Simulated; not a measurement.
# CsLiNi2I6, r2SCAN: a self-consistent calculation at fixed positions

Program: an electronic-structure code (development build), plane waves with its own PAW datasets. The cell is a crystal's, with a point defect. It was generated, and needn't be a real material.

## Input

Lengths are in Å, energies in eV and positions fractional. Keys for the starting density, mixing and convergence are left out.

```yaml
crystal:
  lattice:
    - [7.727613, 0.057789, -0.02024]
    - [-3.813759, 6.670325, -0.061028]
    - [-0.016956, -0.068825, 6.51273]
  atoms:
    - { symbol: Cs, position: [0.325782, 0.665734, 0.731195] }
    - { symbol: Li, position: [0.655954, 0.325813, 0.228402] }
    - { symbol: Ni, position: [0.004039, 0.004651, 0.000195] }
    - { symbol: Ni, position: [0.999531, 0.000261, 0.498236] }
    - { symbol: I, position: [0.187045, 0.337466, 0.248349] }
    - { symbol: I, position: [0.821386, 0.141482, 0.738786] }
    - { symbol: I, position: [0.686904, 0.838627, 0.241588] }
    - { symbol: I, position: [0.831687, 0.679164, 0.769697] }
    - { symbol: I, position: [0.168437, 0.886863, 0.259565] }
    - { symbol: I, position: [0.30487, 0.157259, 0.765094] }
kpoints:
  mp_grid: { grid: [3, 3, 3], shift: [0.5, 0.5, 0.0] }
magnetization:
  spin_polarized: false
scf:
  occupations: { method: methfessel_paxton, width: 0.1851 }
  lower_state_search: "off"
hamiltonian:
  pseudopotentials: { kind: paw }
  xc: r2scan
total_charge: 1
basis:
  ecutwfc: 500
```

## Result

- Free energy: -62761.0423 eV per cell, -6276.1042 eV per atom (its zero depends on the PAW datasets)
- Energy extrapolated to zero smearing: -62761.0359 eV per cell
- Valence electrons: 149
- k-points at the start of the run: 14
- Spin: not polarised

Electrons near each atom are the smooth valence density's integral over a sphere (radii in Å: Cs 1.40, Li 1.40, Ni 1.38, I 1.40). The spheres may overlap, only waves up to 11 Å⁻¹ are summed, and the values aren't ionic charges.

| Atom | Electrons |
|---|---|
| Cs 1 | 6.67 |
| Li 2 | 2.05 |
| Ni 3 | 17.51 |
| Ni 4 | 17.47 |
| I 5 | 15.07 |
| I 6 | 15.07 |
| I 7 | 15.08 |
| I 8 | 15.08 |
| I 9 | 15.14 |
| I 10 | 15.10 |

Long-wave Fourier components of the smooth valence density, as its integral over the cell times exp(-iG·r), in electrons:

| h k l | d, Å | Re | Im |
|---|---|---|---|
| 1 0 0 | 6.737 | 45.4 | -5.21 |
| 0 1 0 | 6.697 | 51.8 | 2.48 |
| 1 -1 0 | 6.651 | 54.6 | 2.94 |
| 0 0 1 | 6.512 | 1.77 | 4.17 |
| 0 1 -1 | 4.719 | -12.4 | 2.09 |
| 1 0 -1 | 4.717 | 15.8 | 1.29 |
| 1 -1 1 | 4.667 | 14.8 | -7.73 |
| 1 0 1 | 4.647 | -16.8 | 0.71 |
| 1 -1 -1 | 4.638 | -8.80 | 2.60 |
| 0 1 1 | 4.620 | 10.8 | -2.28 |
| 1 1 0 | 3.891 | 11.2 | 0.15 |
| 2 -1 0 | 3.863 | 12.8 | -5.78 |
| 1 -2 0 | 3.841 | 14.7 | -4.96 |
| 1 1 -1 | 3.371 | -3.75 | -3.06 |

This state isn't known to be the ground state.
